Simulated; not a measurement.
# FeBa15O16, LDA: a self-consistent calculation at fixed positions

Program: an electronic-structure code (development build), plane waves with its own PAW datasets. The cell is a crystal's, with a point defect. It was generated, and needn't be a real material.

## Input

Lengths are in Å, energies in eV and positions fractional. Keys for the starting density, mixing and convergence are left out.

```yaml
crystal:
  lattice:
    - [-5.5311286, 5.5311286, 5.5311286]
    - [5.5311286, -5.5311286, 5.5311286]
    - [5.5311286, 5.5311286, -5.5311286]
  atoms:
    - { symbol: Fe, position: [0.0, 0.0, 0.0], spin: 5.0 }
    - { symbol: Ba, position: [0.0, 0.25, 0.75] }
    - { symbol: Ba, position: [0.0, 0.5, 0.5] }
    - { symbol: Ba, position: [0.0, 0.75, 0.25] }
    - { symbol: Ba, position: [0.25, 0.0, 0.75] }
    - { symbol: Ba, position: [0.25, 0.25, 0.5] }
    - { symbol: Ba, position: [0.25, 0.5, 0.25] }
    - { symbol: Ba, position: [0.25, 0.75, 0.0] }
    - { symbol: Ba, position: [0.5, 0.0, 0.5] }
    - { symbol: Ba, position: [0.5, 0.25, 0.25] }
    - { symbol: Ba, position: [0.5, 0.5, 0.0] }
    - { symbol: Ba, position: [0.5, 0.75, 0.75] }
    - { symbol: Ba, position: [0.75, 0.0, 0.25] }
    - { symbol: Ba, position: [0.75, 0.25, 0.0] }
    - { symbol: Ba, position: [0.75, 0.5, 0.75] }
    - { symbol: Ba, position: [0.75, 0.75, 0.5] }
    - { symbol: O, position: [0.5, 0.5, 0.5] }
    - { symbol: O, position: [0.5, 0.75, 0.25] }
    - { symbol: O, position: [0.5, 0.0, 0.0] }
    - { symbol: O, position: [0.5, 0.25, 0.75] }
    - { symbol: O, position: [0.75, 0.5, 0.25] }
    - { symbol: O, position: [0.745357825, 0.745357825, 0.0] }
    - { symbol: O, position: [0.745357825, 0.0, 0.745357825] }
    - { symbol: O, position: [0.75, 0.25, 0.5] }
    - { symbol: O, position: [0.0, 0.5, 0.0] }
    - { symbol: O, position: [0.0, 0.745357825, 0.745357825] }
    - { symbol: O, position: [0.0, 0.0, 0.5] }
    - { symbol: O, position: [0.0, 0.254642175, 0.254642175] }
    - { symbol: O, position: [0.25, 0.5, 0.75] }
    - { symbol: O, position: [0.25, 0.75, 0.5] }
    - { symbol: O, position: [0.254642175, 0.0, 0.254642175] }
    - { symbol: O, position: [0.254642175, 0.254642175, 0.0] }
kpoints:
  mp_grid: { grid: [3, 3, 3], shift: [0.5, 0.5, 0.5] }
magnetization:
  spin_polarized: true
scf:
  occupations: { method: fermi_dirac }
hamiltonian:
  pseudopotentials: { kind: paw }
  xc: lda
basis:
  ecutwfc: 420
total_charge: 1
```

## Result

- Free energy: -100041.9846 eV per cell, -3126.3120 eV per atom (its zero depends on the PAW datasets)
- Energy extrapolated to zero smearing: -100041.7895 eV per cell
- Valence electrons: 261
- k-points at the start of the run: 4
- Spin: collinear

Electrons near each atom are the smooth valence density's integral over a sphere (radii in Å: Fe 1.40, Ba 1.40, O 0.95). The spheres may overlap, only waves up to 11 Å⁻¹ are summed, and the values aren't ionic charges. The spin moments are the program's own, from other spheres that don't overlap.

| Atom | Electrons | Spin moment, μB |
|---|---|---|
| Fe 1 | 14.50 | 3.63 |
| Ba 2 | 7.40 | 0.00 |
| Ba 3 | 7.40 | 0.00 |
| Ba 4 | 7.40 | 0.00 |
| Ba 5 | 7.40 | 0.00 |
| Ba 6 | 7.40 | 0.00 |
| Ba 7 | 7.40 | 0.00 |
| Ba 8 | 7.40 | 0.00 |
| Ba 9 | 7.40 | 0.00 |
| Ba 10 | 7.40 | 0.00 |
| Ba 11 | 7.40 | 0.00 |
| Ba 12 | 7.40 | 0.00 |
| Ba 13 | 7.40 | 0.00 |
| Ba 14 | 7.40 | 0.00 |
| Ba 15 | 7.40 | 0.00 |
| Ba 16 | 7.40 | 0.00 |
| O 17 | 5.53 | 0.01 |
| O 18 | 5.54 | 0.01 |
| O 19 | 5.53 | 0.01 |
| O 20 | 5.54 | 0.01 |
| O 21 | 5.54 | 0.01 |
| O 22 | 5.49 | 0.11 |
| O 23 | 5.49 | 0.11 |
| O 24 | 5.54 | 0.01 |
| O 25 | 5.53 | 0.01 |
| O 26 | 5.49 | 0.11 |
| O 27 | 5.53 | 0.01 |
| O 28 | 5.49 | 0.11 |
| O 29 | 5.54 | 0.01 |
| O 30 | 5.54 | 0.01 |
| O 31 | 5.49 | 0.11 |
| O 32 | 5.49 | 0.11 |

Long-wave Fourier components of the smooth valence density, as its integral over the cell times exp(-iG·r), in electrons:

| h k l | d, Å | Re | Im |
|---|---|---|---|
| 0 0 1 | 7.822 | 5.94 | 0.00 |
| 0 1 0 | 7.822 | 5.94 | 0.00 |
| 0 1 -1 | 7.822 | 5.94 | 0.00 |
| 1 0 0 | 7.822 | 5.94 | 0.00 |
| 1 0 -1 | 7.822 | 5.94 | 0.00 |
| 1 -1 0 | 7.822 | 5.94 | 0.00 |
| 1 -1 -1 | 5.531 | 7.02 | 0.00 |
| 1 1 -1 | 5.531 | 7.02 | 0.00 |
| 1 -1 1 | 5.531 | 7.02 | 0.00 |
| 2 0 -1 | 4.516 | 6.82 | 0.00 |
| 2 -1 0 | 4.516 | 6.82 | 0.00 |
| 2 -1 -1 | 4.516 | 6.82 | 0.00 |
| 0 1 1 | 4.516 | 6.82 | 0.00 |
| 0 1 -2 | 4.516 | 6.82 | 0.00 |

This state isn't known to be the ground state.
